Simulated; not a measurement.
# Ni2O4, a composed functional: a self-consistent calculation at fixed positions

Program: an electronic-structure code (development build), plane waves with its own PAW datasets. The cell is a known structure type with other elements put in, at an estimated volume. It was generated, and needn't be a real material.

## Input

Lengths are in Å, energies in eV and positions fractional. Keys for the starting density, mixing and convergence are left out.

```yaml
crystal:
  lattice:
    - [4.337728, 0.0, 0.0]
    - [0.0, 4.337728, 0.0]
    - [0.0, 0.0, 2.990345]
  atoms:
    - { symbol: Ni, position: [0.0, 0.0, 0.0], spin: 2.0 }
    - { symbol: Ni, position: [0.5, 0.5, 0.5], spin: 2.0 }
    - { symbol: O, position: [0.31, 0.31, 0.0] }
    - { symbol: O, position: [0.19, 0.81, 0.5] }
    - { symbol: O, position: [0.69, 0.69, 0.0] }
    - { symbol: O, position: [0.81, 0.19, 0.5] }
kpoints:
  mp_grid: { grid: [3, 3, 4], shift: [0, 0, 0] }
magnetization:
  spin_polarized: true
scf:
  occupations: { method: fermi_dirac }
hamiltonian:
  pseudopotentials: { kind: paw }
  xc: { exchange: pbesol, correlation: pbesol, exx: { coeff: 0.062 } }
basis:
  ecutwfc: 420
```

## Result

The hybrid ran on the mesh above. Its free energy and density were then corrected to a 4×4×6 mesh, by adding the change that a PBEsol run showed between the two meshes.

- Free energy: -13852.1126 eV per cell, -2308.6854 eV per atom (its zero depends on the PAW datasets)
- Valence electrons: 60
- k-points at the start of the run: 9
- Spin: collinear
- Total spin moment of the cell: about 1.3 μB

Electrons near each atom are the smooth valence density's integral over a sphere (radii in Å: Ni 1.38, O 0.95). The spheres may overlap, only waves up to 11 Å⁻¹ are summed, and the values aren't ionic charges. The spin moments are the program's own, from other spheres that don't overlap.

| Atom | Electrons | Spin moment, μB |
|---|---|---|
| Ni 1 | 18.72 | 0.11 |
| Ni 2 | 18.72 | 0.11 |
| O 3 | 5.56 | 0.13 |
| O 4 | 5.56 | 0.13 |
| O 5 | 5.56 | 0.13 |
| O 6 | 5.56 | 0.13 |

Long-wave Fourier components of the smooth valence density, as the integral over the cell of the density times exp(-iG·r), in electrons:

| h k l | d, Å | Re | Im |
|---|---|---|---|
| 1 1 0 | 3.067 | 29.2 | 0.00 |
| 1 -1 0 | 3.067 | 29.2 | 0.00 |
| 0 1 1 | 2.462 | 18.6 | 0.00 |
| 0 1 -1 | 2.462 | 18.6 | 0.00 |
| 1 0 1 | 2.462 | 18.6 | 0.00 |
| 1 0 -1 | 2.462 | 18.6 | 0.00 |
| 0 2 0 | 2.169 | 12.7 | 0.00 |
| 2 0 0 | 2.169 | 12.7 | 0.00 |
| 1 1 1 | 2.141 | -11.1 | 0.00 |
| 1 1 -1 | 2.141 | -11.1 | 0.00 |
| 1 -1 1 | 2.141 | 11.1 | 0.00 |
| 1 -1 -1 | 2.141 | 11.1 | 0.00 |
| 1 2 0 | 1.940 | 7.24 | 0.00 |
| 1 -2 0 | 1.940 | -7.24 | 0.00 |

This state isn't known to be the ground state. The atoms' spin moments are those before the correction to the finer mesh.
